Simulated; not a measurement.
# Ti2Te2, r2SCAN: a self-consistent calculation at fixed positions

Program: an electronic-structure code (development build), plane waves with its own PAW datasets. The cell is a known structure type with other elements put in, at an estimated volume. It was generated, and needn't be a real material.

## Input

Lengths are in Å, energies in eV and positions fractional. Keys for the starting density, mixing and convergence are left out.

```yaml
crystal:
  lattice:
    - [5.98080134, 2.99040067, 2.99040067]
    - [2.99040067, 5.98080134, 2.99040067]
    - [2.99040067, 2.99040067, 5.98080134]
  atoms:
    - { symbol: Ti, position: [0.0, 0.0, 0.0], spin: 2.0 }
    - { symbol: Ti, position: [0.5, 0.5, 0.5], spin: -2.0 }
    - { symbol: Te, position: [0.25, 0.25, 0.25] }
    - { symbol: Te, position: [0.75, 0.75, 0.75] }
kpoints:
  mp_grid: { grid: [5, 5, 5], shift: [0.0, 0.0, 0.0] }
magnetization:
  spin_polarized: true
scf:
  occupations: { method: gaussian, width: 0.0686 }
hamiltonian:
  pseudopotentials: { kind: paw }
  xc: r2scan
basis:
  ecutwfc: 500
```

## Result

- Free energy: -19000.7915 eV per cell, -4750.1979 eV per atom (its zero depends on the PAW datasets)
- Energy extrapolated to zero smearing: -19000.7915 eV per cell
- Valence electrons: 56
- k-points at the start of the run: 63 (the crystal's symmetry wasn't imposed)
- Spin: collinear
- Total spin moment of the cell: about 0.0 μB

Electrons near each atom are the smooth valence density's integral over a sphere (radii in Å: Ti 1.40, Te 1.40). The spheres may overlap, only waves up to 11 Å⁻¹ are summed, and the values aren't ionic charges. The spin moments are the program's own, from other spheres that don't overlap.

| Atom | Electrons | Spin moment, μB |
|---|---|---|
| Ti 1 | 10.55 | 1.66 |
| Ti 2 | 10.55 | -1.66 |
| Te 3 | 14.25 | 0.00 |
| Te 4 | 14.25 | 0.00 |

Long-wave Fourier components of the smooth valence density, as its integral over the cell times exp(-iG·r), in electrons:

| h k l | d, Å | Re | Im |
|---|---|---|---|
| 2 2 2 | 3.453 | -5.04 | 0.00 |
| 1 0 1 | 3.453 | -4.99 | 0.00 |
| 1 1 0 | 3.453 | -5.05 | 0.00 |
| 0 1 1 | 3.453 | -5.05 | 0.00 |
| 1 1 2 | 2.990 | 33.3 | 0.00 |
| 1 2 1 | 2.990 | 33.2 | 0.00 |
| 2 1 1 | 2.990 | 33.3 | 0.00 |
| 3 3 2 | 2.115 | 23.2 | 0.00 |
| 2 3 3 | 2.115 | 23.2 | 0.00 |
| 3 2 3 | 2.115 | 23.5 | 0.00 |
| 0 1 -1 | 2.115 | 23.5 | 0.00 |
| 1 0 -1 | 2.115 | 23.2 | 0.00 |
| 1 -1 0 | 2.115 | 23.5 | 0.00 |
| 3 2 1 | 1.803 | -1.83 | 0.00 |

This state isn't known to be the ground state.
